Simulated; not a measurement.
# O8F3K, PBE: a self-consistent calculation at fixed positions

Program: an electronic-structure code (development build), plane waves with its own PAW datasets. The cell is a known structure type with other elements put in, then strained and with its atoms displaced. It was generated, and needn't be a real material.

## Input

Lengths are in Å, energies in eV and positions fractional. Keys for the starting density, mixing and convergence are left out.

```yaml
crystal:
  lattice:
    - [4.267664, 2.679772, 0.08721]
    - [4.234909, -2.628278, 0.013772]
    - [0.786358, -0.096666, -7.753253]
  atoms:
    - { symbol: O, position: [0.236506, 0.214206, 0.443201] }
    - { symbol: O, position: [0.786505, 0.778617, 0.553519] }
    - { symbol: O, position: [0.276151, 0.75092, 0.697238] }
    - { symbol: O, position: [0.22682, 0.730785, 0.314088] }
    - { symbol: O, position: [0.714602, 0.214973, 0.325109] }
    - { symbol: O, position: [0.765938, 0.279638, 0.665373] }
    - { symbol: F, position: [0.99968, 0.017962, 0.493284] }
    - { symbol: F, position: [0.620071, 0.629267, 0.704635] }
    - { symbol: F, position: [0.371478, 0.383251, 0.288414] }
    - { symbol: K, position: [0.989259, 0.008774, 0.98916] }
    - { symbol: O, position: [0.696711, 0.658298, 0.888374] }
    - { symbol: O, position: [0.297816, 0.328197, 0.109082] }
kpoints:
  mp_grid: { grid: [4, 4, 3], shift: [0.5, 0.5, 0.5] }
magnetization:
  spin_polarized: false
scf:
  occupations: { method: gaussian, width: 0.1401 }
  lower_state_search: "off"
hamiltonian:
  pseudopotentials: { kind: paw }
  xc: pbe
basis:
  ecutwfc: 420
```

## Result

- Free energy: -8452.3309 eV per cell, -704.3609 eV per atom (its zero depends on the PAW datasets)
- Energy extrapolated to zero smearing: -8452.2470 eV per cell
- Valence electrons: 78
- k-points at the start of the run: 24
- Spin: not polarised

Electrons near each atom are the smooth valence density's integral over a sphere (radii in Å: O 0.95, F 0.96, K 1.40). The spheres may overlap, only waves up to 11 Å⁻¹ are summed, and the values aren't ionic charges.

| Atom | Electrons |
|---|---|
| O 1 | 5.19 |
| O 2 | 5.17 |
| O 3 | 5.29 |
| O 4 | 5.27 |
| O 5 | 5.27 |
| O 6 | 5.25 |
| F 7 | 6.42 |
| F 8 | 6.64 |
| F 9 | 6.66 |
| K 10 | 7.83 |
| O 11 | 5.35 |
| O 12 | 5.34 |

Long-wave Fourier components of the smooth valence density, as its integral over the cell times exp(-iG·r), in electrons:

| h k l | d, Å | Re | Im |
|---|---|---|---|
| 0 0 1 | 7.760 | -13.7 | 0.13 |
| 1 0 0 | 4.527 | 1.93 | 0.01 |
| 0 1 0 | 4.467 | 0.53 | -0.68 |
| 1 1 0 | 4.234 | 15.7 | 0.70 |
| 0 1 1 | 3.994 | -19.6 | -0.12 |
| 1 0 1 | 3.953 | -17.9 | -0.81 |
| 0 0 2 | 3.880 | -1.04 | 1.29 |
| 1 0 -1 | 3.868 | 15.5 | -0.99 |
| 1 1 1 | 3.865 | 15.5 | 0.55 |
| 0 1 -1 | 3.760 | 13.2 | 1.88 |
| 1 1 -1 | 3.585 | -22.4 | -0.95 |
| 0 1 2 | 3.036 | 17.7 | -0.65 |
| 1 1 2 | 2.997 | -7.83 | 0.22 |
| 1 0 2 | 2.983 | 18.4 | 2.97 |

This state isn't known to be the ground state.
